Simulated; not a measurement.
# As2Ru2La2RbF3V, a composed functional: a self-consistent calculation at fixed positions

Program: an electronic-structure code (development build), plane waves with its own PAW datasets. The cell is a stack of two films. It was generated, and needn't be a real material.

## Input

Lengths are in Å, energies in eV and positions fractional. Keys for the starting density, mixing and convergence are left out.

```yaml
crystal:
  lattice:
    - [4.276279, 0.001057, 0.026984]
    - [-0.001057, -4.290831, 0.015686]
    - [0.079616, -0.046283, 12.634514]
  atoms:
    - { symbol: As, position: [0.744289, 0.852784, 0.343253] }
    - { symbol: As, position: [0.71674, 0.360917, 0.057291] }
    - { symbol: Ru, position: [0.698849, 0.850888, 0.161655] }
    - { symbol: Ru, position: [0.223731, 0.832459, 0.465409] }
    - { symbol: La, position: [0.231152, 0.335774, 0.250202] }
    - { symbol: La, position: [0.720805, 0.323062, 0.548648] }
    - { symbol: Rb, position: [0.738464, 0.790102, 0.910319] }
    - { symbol: F, position: [0.227451, 0.364947, 0.908306] }
    - { symbol: F, position: [0.225401, 0.853359, 0.739382] }
    - { symbol: F, position: [0.686809, 0.300462, 0.728148] }
    - { symbol: V, position: [0.220059, 0.339819, 0.737466] }
kpoints:
  mp_grid: { grid: [4, 4, 2], shift: [0.0, 0.5, 0.0] }
magnetization:
  spin_polarized: false
scf:
  occupations: { method: fermi_dirac }
  lower_state_search: "off"
hamiltonian:
  pseudopotentials: { kind: paw }
  xc: { exchange: rpbe, correlation: vwn5 }
basis:
  ecutwfc: 420
```

## Result

- Free energy: -43041.3046 eV per cell, -3912.8459 eV per atom (its zero depends on the PAW datasets)
- Energy extrapolated to zero smearing: -43041.0752 eV per cell
- Valence electrons: 127
- k-points at the start of the run: 16
- Spin: not polarised

Electrons near each atom are the smooth valence density's integral over a sphere (radii in Å: As 1.40, Ru 1.40, La 1.40, Rb 1.40, F 0.96, V 1.40). The spheres may overlap, only waves up to 11 Å⁻¹ are summed, and the values aren't ionic charges.

| Atom | Electrons |
|---|---|
| As 1 | 14.37 |
| As 2 | 14.20 |
| Ru 3 | 15.28 |
| Ru 4 | 15.02 |
| La 5 | 8.24 |
| La 6 | 8.30 |
| Rb 7 | 7.61 |
| F 8 | 6.69 |
| F 9 | 6.72 |
| F 10 | 6.78 |
| V 11 | 11.99 |

Long-wave Fourier components of the smooth valence density, as its integral over the cell times exp(-iG·r), in electrons:

| h k l | d, Å | Re | Im |
|---|---|---|---|
| 0 0 1 | 12.633 | -0.57 | -6.49 |
| 0 0 2 | 6.317 | -8.34 | 0.19 |
| 0 1 0 | 4.291 | 0.64 | 1.44 |
| 1 0 0 | 4.276 | -4.30 | 12.5 |
| 0 0 3 | 4.211 | -4.08 | -19.6 |
| 0 1 1 | 4.072 | 8.08 | -25.1 |
| 1 0 1 | 4.066 | 19.4 | 20.2 |
| 0 1 -1 | 4.054 | -32.8 | 1.46 |
| 1 0 -1 | 4.035 | -28.3 | 12.7 |
| 1 0 2 | 3.562 | 14.1 | 14.0 |
| 0 1 2 | 3.562 | -18.3 | 11.2 |
| 0 1 -2 | 3.537 | 11.8 | -2.95 |
| 1 0 -2 | 3.520 | -13.8 | 1.43 |
| 0 0 4 | 3.158 | 12.1 | 8.79 |

This state isn't known to be the ground state.
